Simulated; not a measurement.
# CeN, a composed functional: a self-consistent calculation at fixed positions

Program: an electronic-structure code (development build), plane waves with its own PAW datasets. The cell is a known structure type with other elements put in, at an estimated volume. It was generated, and needn't be a real material.

## Input

Lengths are in Å, energies in eV and positions fractional. Keys for the starting density, mixing and convergence are left out.

```yaml
crystal:
  lattice:
    - [0.0, 2.573481, 2.573481]
    - [2.573481, 0.0, 2.573481]
    - [2.573481, 2.573481, 0.0]
  atoms:
    - { symbol: Ce, position: [0.0, 0.0, 0.0] }
    - { symbol: "N", position: [0.5, 0.5, 0.5] }
kpoints:
  mp_grid: { grid: [4, 4, 4], shift: [0, 0, 0] }
magnetization:
  spin_polarized: false
scf:
  occupations: { method: fermi_dirac, width: 0.0245 }
hamiltonian:
  pseudopotentials: { kind: paw }
  xc: { exchange: pbesol, correlation: pbesol, exx: { coeff: 0.425 } }
basis:
  ecutwfc: 420
```

## Result

The hybrid ran on the mesh above. Its free energy and density were then corrected to a 6×6×6 mesh, by adding the change that a PBEsol run showed between the two meshes.

- Free energy: -6915.3998 eV per cell, -3457.6999 eV per atom (its zero depends on the PAW datasets)
- Valence electrons: 17
- k-points at the start of the run: 8
- Spin: not polarised

Electrons near each atom are the smooth valence density's integral over a sphere (radii in Å: Ce 1.40, N 1.02). The spheres may overlap, only waves up to 11 Å⁻¹ are summed, and the values aren't ionic charges.

| Atom | Electrons |
|---|---|
| Ce 1 | 9.17 |
| N 2 | 4.77 |

Long-wave Fourier components of the smooth valence density, as its integral over the cell times exp(-iG·r), in electrons:

| h k l | d, Å | Re | Im |
|---|---|---|---|
| 0 0 1 | 2.972 | 0.84 | 0.00 |
| 0 1 0 | 2.972 | 0.84 | 0.00 |
| 1 0 0 | 2.972 | 0.84 | 0.00 |
| 1 1 1 | 2.972 | 0.84 | 0.00 |
| 0 1 1 | 2.574 | 6.13 | 0.00 |
| 1 0 1 | 2.574 | 6.13 | 0.00 |
| 1 1 0 | 2.574 | 6.13 | 0.00 |
| 0 1 -1 | 1.820 | 2.32 | 0.00 |
| 1 0 -1 | 1.820 | 2.32 | 0.00 |
| 1 1 2 | 1.820 | 2.32 | 0.00 |
| 1 2 1 | 1.820 | 2.32 | 0.00 |
| 1 -1 0 | 1.820 | 2.32 | 0.00 |
| 2 1 1 | 1.820 | 2.32 | 0.00 |
| 0 1 2 | 1.552 | -1.20 | 0.00 |

This state isn't known to be the ground state.
